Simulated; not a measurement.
# Sb4Se, r2SCAN: a self-consistent calculation at fixed positions

Program: an electronic-structure code (development build), plane waves with its own PAW datasets. The cell is a known structure type with other elements put in, then strained and with its atoms displaced. It was generated, and needn't be a real material.

## Input

Lengths are in Å, energies in eV and positions fractional. Keys for the starting density, mixing and convergence are left out.

```yaml
crystal:
  lattice:
    - [2.082452, 3.570195, -0.005392]
    - [-2.070629, 3.563369, 0.021782]
    - [-0.068689, -2.355307, 9.925237]
  atoms:
    - { symbol: Sb, position: [0.403607, 0.347928, 0.171255] }
    - { symbol: Sb, position: [0.558354, 0.601039, 0.812373] }
    - { symbol: Sb, position: [0.760412, 0.785894, 0.337454] }
    - { symbol: Sb, position: [0.165998, 0.25768, 0.635356] }
    - { symbol: Se, position: [0.024167, 0.034963, 0.998489] }
kpoints:
  mp_grid: { grid: [5, 5, 2], shift: [0.0, 0.5, 0.5] }
magnetization:
  spin_polarized: false
scf:
  occupations: { method: fermi_dirac }
  lower_state_search: "off"
hamiltonian:
  pseudopotentials: { kind: paw }
  xc: r2scan
basis:
  ecutwfc: 500
```

## Result

- Free energy: -31473.9902 eV per cell, -6294.7980 eV per atom (its zero depends on the PAW datasets)
- Energy extrapolated to zero smearing: -31473.9383 eV per cell
- Valence electrons: 76
- k-points at the start of the run: 25
- Spin: not polarised

Electrons near each atom are the smooth valence density's integral over a sphere (radii in Å: Sb 1.40, Se 1.40). The spheres may overlap, only waves up to 11 Å⁻¹ are summed, and the values aren't ionic charges.

| Atom | Electrons |
|---|---|
| Sb 1 | 13.07 |
| Sb 2 | 12.99 |
| Sb 3 | 13.05 |
| Sb 4 | 13.00 |
| Se 5 | 14.99 |

Long-wave Fourier components of the smooth valence density, as its integral over the cell times exp(-iG·r), in electrons:

| h k l | d, Å | Re | Im |
|---|---|---|---|
| 0 0 1 | 9.930 | 10.7 | -0.65 |
| 0 0 2 | 4.965 | -8.39 | -2.49 |
| 1 0 0 | 3.564 | -0.02 | -2.56 |
| 0 1 0 | 3.564 | -0.41 | -5.06 |
| 1 1 -1 | 3.539 | 1.56 | -7.73 |
| 1 0 -1 | 3.501 | -5.96 | -4.57 |
| 0 1 -1 | 3.474 | 1.79 | 1.75 |
| 1 1 0 | 3.472 | -1.80 | -4.46 |
| 0 0 3 | 3.310 | 10.7 | 2.05 |
| 0 1 1 | 3.247 | 7.92 | -6.81 |
| 1 0 1 | 3.226 | 7.17 | -0.67 |
| 1 1 -2 | 3.211 | 5.40 | -8.20 |
| 1 0 -2 | 3.090 | 42.6 | -0.72 |
| 1 1 1 | 3.067 | 42.2 | 4.59 |

This state isn't known to be the ground state.
